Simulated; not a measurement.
# La2O4, a composed functional: a self-consistent calculation at fixed positions

Program: an electronic-structure code (development build), plane waves with its own PAW datasets. The cell is a known structure type with other elements put in, at an estimated volume. It was generated, and needn't be a real material.

## Input

Lengths are in Å, energies in eV and positions fractional. Keys for the starting density, mixing and convergence are left out.

```yaml
crystal:
  lattice:
    - [5.481733, 0.0, 0.0]
    - [0.0, 5.481733, 0.0]
    - [0.0, 0.0, 3.540656]
  atoms:
    - { symbol: La, position: [0.0, 0.0, 0.0] }
    - { symbol: La, position: [0.5, 0.5, 0.5] }
    - { symbol: O, position: [0.3052, 0.3052, 0.0] }
    - { symbol: O, position: [0.1948, 0.8052, 0.5] }
    - { symbol: O, position: [0.6948, 0.6948, 0.0] }
    - { symbol: O, position: [0.8052, 0.1948, 0.5] }
kpoints:
  mp_grid: { grid: [2, 2, 4], shift: [0, 0, 0] }
magnetization:
  spin_polarized: false
scf:
  occupations: { method: fermi_dirac }
hamiltonian:
  pseudopotentials: { kind: paw }
  xc:
    exchange: pbe
    correlation: pbe
    exx: { coeff: 0.413, omega: 0.25 }
basis:
  ecutwfc: 420
```

## Result

The hybrid ran on the mesh above. Its free energy and density were then corrected to a 4×4×5 mesh, by adding the change that a PBE run showed between the two meshes.

- Free energy: -14785.2475 eV per cell, -2464.2079 eV per atom (its zero depends on the PAW datasets)
- Valence electrons: 46
- k-points at the start of the run: 9
- Spin: not polarised

Electrons near each atom are the smooth valence density's integral over a sphere (radii in Å: La 1.40, O 0.95). The spheres may overlap, only waves up to 11 Å⁻¹ are summed, and the values aren't ionic charges.

| Atom | Electrons |
|---|---|
| La 1 | 8.30 |
| La 2 | 8.30 |
| O 3 | 5.63 |
| O 4 | 5.63 |
| O 5 | 5.63 |
| O 6 | 5.63 |

Long-wave Fourier components of the smooth valence density, as its integral over the cell times exp(-iG·r), in electrons:

| h k l | d, Å | Re | Im |
|---|---|---|---|
| 1 1 0 | 3.876 | 13.7 | 0.00 |
| 1 -1 0 | 3.876 | 13.7 | 0.00 |
| 0 1 1 | 2.974 | 1.75 | 0.00 |
| 0 1 -1 | 2.974 | 1.75 | 0.00 |
| 1 0 1 | 2.974 | 1.75 | 0.00 |
| 1 0 -1 | 2.974 | 1.75 | 0.00 |
| 0 2 0 | 2.741 | -6.08 | 0.00 |
| 2 0 0 | 2.741 | -6.08 | 0.00 |
| 1 1 1 | 2.614 | -14.5 | 0.00 |
| 1 1 -1 | 2.614 | -14.5 | 0.00 |
| 1 -1 1 | 2.614 | 14.5 | 0.00 |
| 1 -1 -1 | 2.614 | 14.5 | 0.00 |
| 1 2 0 | 2.451 | 9.29 | 0.00 |
| 1 -2 0 | 2.451 | -9.29 | 0.00 |

This state isn't known to be the ground state.
